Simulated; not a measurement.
# Rb4Mn2Na2O7, r2SCAN: a self-consistent calculation at fixed positions

Program: an electronic-structure code (development build), plane waves with its own PAW datasets. The cell is a crystal's, with a point defect. It was generated, and needn't be a real material.

## Input

Lengths are in Å, energies in eV and positions fractional. Keys for the starting density, mixing and convergence are left out.

```yaml
crystal:
  lattice:
    - [6.005806, -0.005414, -0.098091]
    - [-0.005482, 6.154971, -0.028132]
    - [-0.444984, -0.037077, 7.903916]
  atoms:
    - { symbol: Rb, position: [0.300618, 0.245887, 0.506307] }
    - { symbol: Rb, position: [0.697243, 0.749437, 0.49633] }
    - { symbol: Rb, position: [0.857222, 0.249351, 0.824805] }
    - { symbol: Rb, position: [0.148667, 0.743926, 0.176235] }
    - { symbol: Mn, position: [0.788086, 0.248617, 0.254873] }
    - { symbol: Mn, position: [0.209429, 0.742025, 0.743899] }
    - { symbol: Na, position: [0.372641, 0.24379, 0.026844] }
    - { symbol: Na, position: [0.634001, 0.74705, 0.975667] }
    - { symbol: O, position: [0.793456, 0.255269, 0.464901] }
    - { symbol: O, position: [0.053208, 0.25246, 0.179169] }
    - { symbol: O, position: [0.945132, 0.749675, 0.819095] }
    - { symbol: O, position: [0.648279, 0.026566, 0.180195] }
    - { symbol: O, position: [0.360788, 0.522972, 0.816101] }
    - { symbol: O, position: [0.358154, 0.979727, 0.824015] }
    - { symbol: O, position: [0.631518, 0.473501, 0.181408] }
kpoints:
  mp_grid: { grid: [3, 3, 3], shift: [0.5, 0.5, 0.5] }
magnetization:
  spin_polarized: false
scf:
  occupations: { method: fermi_dirac }
  lower_state_search: "off"
hamiltonian:
  pseudopotentials: { kind: paw }
  xc: r2scan
basis:
  ecutwfc: 500
```

## Result

- Free energy: -27882.5768 eV per cell, -1858.8385 eV per atom (its zero depends on the PAW datasets)
- Energy extrapolated to zero smearing: -27882.3212 eV per cell
- Valence electrons: 126
- k-points at the start of the run: 14
- Spin: not polarised

Electrons near each atom are the smooth valence density's integral over a sphere (radii in Å: Rb 1.40, Mn 1.40, Na 1.40, O 0.95). The spheres may overlap, only waves up to 11 Å⁻¹ are summed, and the values aren't ionic charges.

| Atom | Electrons |
|---|---|
| Rb 1 | 7.48 |
| Rb 2 | 7.47 |
| Rb 3 | 7.46 |
| Rb 4 | 7.45 |
| Mn 5 | 17.11 |
| Mn 6 | 15.98 |
| Na 7 | 8.43 |
| Na 8 | 8.40 |
| O 9 | 5.71 |
| O 10 | 5.67 |
| O 11 | 5.66 |
| O 12 | 5.70 |
| O 13 | 5.67 |
| O 14 | 5.62 |
| O 15 | 5.66 |

Long-wave Fourier components of the smooth valence density, as its integral over the cell times exp(-iG·r), in electrons:

| h k l | d, Å | Re | Im |
|---|---|---|---|
| 0 0 1 | 7.895 | 16.3 | -1.22 |
| 0 1 0 | 6.155 | -0.75 | -6.07 |
| 1 0 0 | 5.991 | -2.65 | 5.53 |
| 1 0 -1 | 4.948 | -33.5 | -5.10 |
| 0 1 -1 | 4.876 | 30.6 | 5.52 |
| 0 1 1 | 4.832 | -29.8 | 4.54 |
| 1 0 1 | 4.614 | 20.9 | -4.63 |
| 1 -1 0 | 4.298 | -14.7 | 1.59 |
| 1 1 0 | 4.288 | 14.6 | -0.55 |
| 0 0 2 | 3.948 | -20.2 | 1.53 |
| 1 1 -1 | 3.864 | 3.14 | 3.19 |
| 1 -1 -1 | 3.849 | -3.11 | -2.67 |
| 1 -1 1 | 3.705 | 8.36 | -0.30 |
| 1 1 1 | 3.679 | -8.68 | -0.13 |

This state isn't known to be the ground state.
